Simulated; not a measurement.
# O6Na4K2B2, BLYP: a self-consistent calculation at fixed positions

Program: an electronic-structure code (development build), plane waves with its own PAW datasets. The cell is a known structure type with other elements put in, at an estimated volume, with no exact symmetry. It was generated, and needn't be a real material.

## Input

Lengths are in Å, energies in eV and positions fractional. Keys for the starting density, mixing and convergence are left out.

```yaml
crystal:
  lattice:
    - [6.22503275, -0.06797713, -0.02068693]
    - [-0.06305798, 5.78597053, 0.04549019]
    - [-0.01907421, 0.04521482, 5.82751548]
  atoms:
    - { symbol: O, position: [0.250698, 0.748847, 0.039182] }
    - { symbol: O, position: [0.74897, 0.249388, 0.96098] }
    - { symbol: Na, position: [0.475961, 0.749832, 0.366231] }
    - { symbol: Na, position: [0.023928, 0.755148, 0.371142] }
    - { symbol: Na, position: [0.975832, 0.254427, 0.629473] }
    - { symbol: Na, position: [0.519658, 0.251599, 0.63336] }
    - { symbol: O, position: [0.252194, 0.962219, 0.654832] }
    - { symbol: O, position: [0.251562, 0.539013, 0.655823] }
    - { symbol: O, position: [0.752527, 0.03147, 0.346625] }
    - { symbol: O, position: [0.746704, 0.466207, 0.347454] }
    - { symbol: K, position: [0.746023, 0.749487, 0.918608] }
    - { symbol: K, position: [0.25223, 0.257506, 0.076641] }
    - { symbol: B, position: [0.250887, 0.753367, 0.797313] }
    - { symbol: B, position: [0.751792, 0.249794, 0.205443] }
kpoints:
  mp_grid: { grid: [3, 3, 3], shift: [0.5, 0.5, 0.5] }
magnetization:
  spin_polarized: false
scf:
  occupations: { method: fermi_dirac, width: 0.1249 }
  lower_state_search: "off"
hamiltonian:
  pseudopotentials: { kind: paw }
  xc: blyp
basis:
  ecutwfc: 420
```

## Result

- Free energy: -12787.0961 eV per cell, -913.3640 eV per atom (its zero depends on the PAW datasets)
- Energy extrapolated to zero smearing: -12787.0961 eV per cell
- Valence electrons: 96
- k-points at the start of the run: 14
- Spin: not polarised

Electrons near each atom are the smooth valence density's integral over a sphere (radii in Å: O 0.95, Na 1.40, K 1.40, B 1.15). The spheres may overlap, only waves up to 11 Å⁻¹ are summed, and the values aren't ionic charges.

| Atom | Electrons |
|---|---|
| O 1 | 5.79 |
| O 2 | 5.77 |
| Na 3 | 8.40 |
| Na 4 | 8.39 |
| Na 5 | 8.38 |
| Na 6 | 8.39 |
| O 7 | 5.77 |
| O 8 | 5.74 |
| O 9 | 5.73 |
| O 10 | 5.72 |
| K 11 | 7.83 |
| K 12 | 7.83 |
| B 13 | 4.49 |
| B 14 | 4.26 |

Long-wave Fourier components of the smooth valence density, as its integral over the cell times exp(-iG·r), in electrons:

| h k l | d, Å | Re | Im |
|---|---|---|---|
| 1 0 0 | 6.224 | -0.55 | -0.21 |
| 0 0 1 | 5.827 | -9.48 | 0.29 |
| 0 1 0 | 5.784 | -0.38 | 0.42 |
| 1 -1 0 | 4.284 | -10.3 | 0.33 |
| 1 0 -1 | 4.267 | -9.88 | 0.02 |
| 1 0 1 | 4.240 | 8.91 | -0.27 |
| 1 1 0 | 4.192 | 10.9 | 0.16 |
| 0 1 1 | 4.137 | 11.2 | -0.49 |
| 0 1 -1 | 4.074 | -11.8 | 0.00 |
| 1 -1 -1 | 3.478 | 4.27 | 0.88 |
| 1 -1 1 | 3.426 | 4.94 | 0.00 |
| 1 1 1 | 3.414 | -4.89 | -0.15 |
| 1 1 -1 | 3.392 | -4.90 | 0.67 |
| 2 0 0 | 3.112 | -15.2 | 0.46 |

This state isn't known to be the ground state.
